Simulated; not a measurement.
# Cd4Au4Na4, PBE: a self-consistent calculation at fixed positions

Program: an electronic-structure code (development build), plane waves with its own PAW datasets. The cell is disordered. It was generated, and needn't be a real material.

## Input

Lengths are in Å, energies in eV and positions fractional. Keys for the starting density, mixing and convergence are left out.

```yaml
crystal:
  lattice:
    - [7.283686, 0.016758, -0.206093]
    - [0.782577, 7.216417, 0.237016]
    - [-0.093151, -0.351108, 5.288365]
  atoms:
    - { symbol: Cd, position: [0.36709, 0.71231, 0.133615] }
    - { symbol: Cd, position: [0.38317, 0.406237, 0.451758] }
    - { symbol: Cd, position: [0.735157, 0.498316, 0.599975] }
    - { symbol: Cd, position: [0.025092, 0.318733, 0.32561] }
    - { symbol: Au, position: [0.554927, 0.362851, 0.99032] }
    - { symbol: Au, position: [0.602168, 0.99979, 0.103348] }
    - { symbol: Au, position: [0.19592, 0.32573, 0.871396] }
    - { symbol: Au, position: [0.756629, 0.643146, 0.124987] }
    - { symbol: Na, position: [0.879318, 0.118737, 0.785141] }
    - { symbol: Na, position: [0.043942, 0.704495, 0.776723] }
    - { symbol: Na, position: [0.999327, 0.918976, 0.284045] }
    - { symbol: Na, position: [0.372495, 0.006261, 0.53904] }
kpoints:
  mp_grid: { grid: [3, 3, 4], shift: [0.0, 0.0, 0.5] }
magnetization:
  spin_polarized: false
scf:
  occupations: { method: fermi_dirac }
  lower_state_search: "off"
hamiltonian:
  pseudopotentials: { kind: paw }
  xc: pbe
basis:
  ecutwfc: 420
```

## Result

- Free energy: -91560.9850 eV per cell, -7630.0821 eV per atom (its zero depends on the PAW datasets)
- Energy extrapolated to zero smearing: -91560.9047 eV per cell
- Valence electrons: 192
- k-points at the start of the run: 18
- Spin: not polarised

Electrons near each atom are the smooth valence density's integral over a sphere (radii in Å: Cd 1.40, Au 1.40, Na 1.40). The spheres may overlap, only waves up to 11 Å⁻¹ are summed, and the values aren't ionic charges.

| Atom | Electrons |
|---|---|
| Cd 1 | 18.76 |
| Cd 2 | 18.81 |
| Cd 3 | 18.80 |
| Cd 4 | 18.77 |
| Au 5 | 17.92 |
| Au 6 | 17.82 |
| Au 7 | 17.83 |
| Au 8 | 17.87 |
| Na 9 | 8.36 |
| Na 10 | 8.36 |
| Na 11 | 8.38 |
| Na 12 | 8.30 |

Long-wave Fourier components of the smooth valence density, as its integral over the cell times exp(-iG·r), in electrons:

| h k l | d, Å | Re | Im |
|---|---|---|---|
| 1 0 0 | 7.237 | -16.7 | 4.22 |
| 0 1 0 | 7.216 | -39.2 | -18.3 |
| 1 1 0 | 5.409 | -7.55 | -6.49 |
| 0 0 1 | 5.293 | 18.4 | -22.2 |
| 1 -1 0 | 4.855 | 17.6 | 3.47 |
| 1 0 -1 | 4.361 | -15.9 | -0.49 |
| 0 1 -1 | 4.331 | -6.46 | 19.5 |
| 0 1 1 | 4.207 | 25.6 | 7.41 |
| 1 0 1 | 4.188 | -15.3 | 19.0 |
| 1 1 -1 | 3.890 | 7.46 | 11.2 |
| 1 1 1 | 3.684 | -9.16 | 15.5 |
| 2 0 0 | 3.618 | 3.01 | 3.99 |
| 0 2 0 | 3.608 | 3.50 | 24.4 |
| 1 -1 -1 | 3.592 | -27.1 | 10.5 |

This state isn't known to be the ground state.
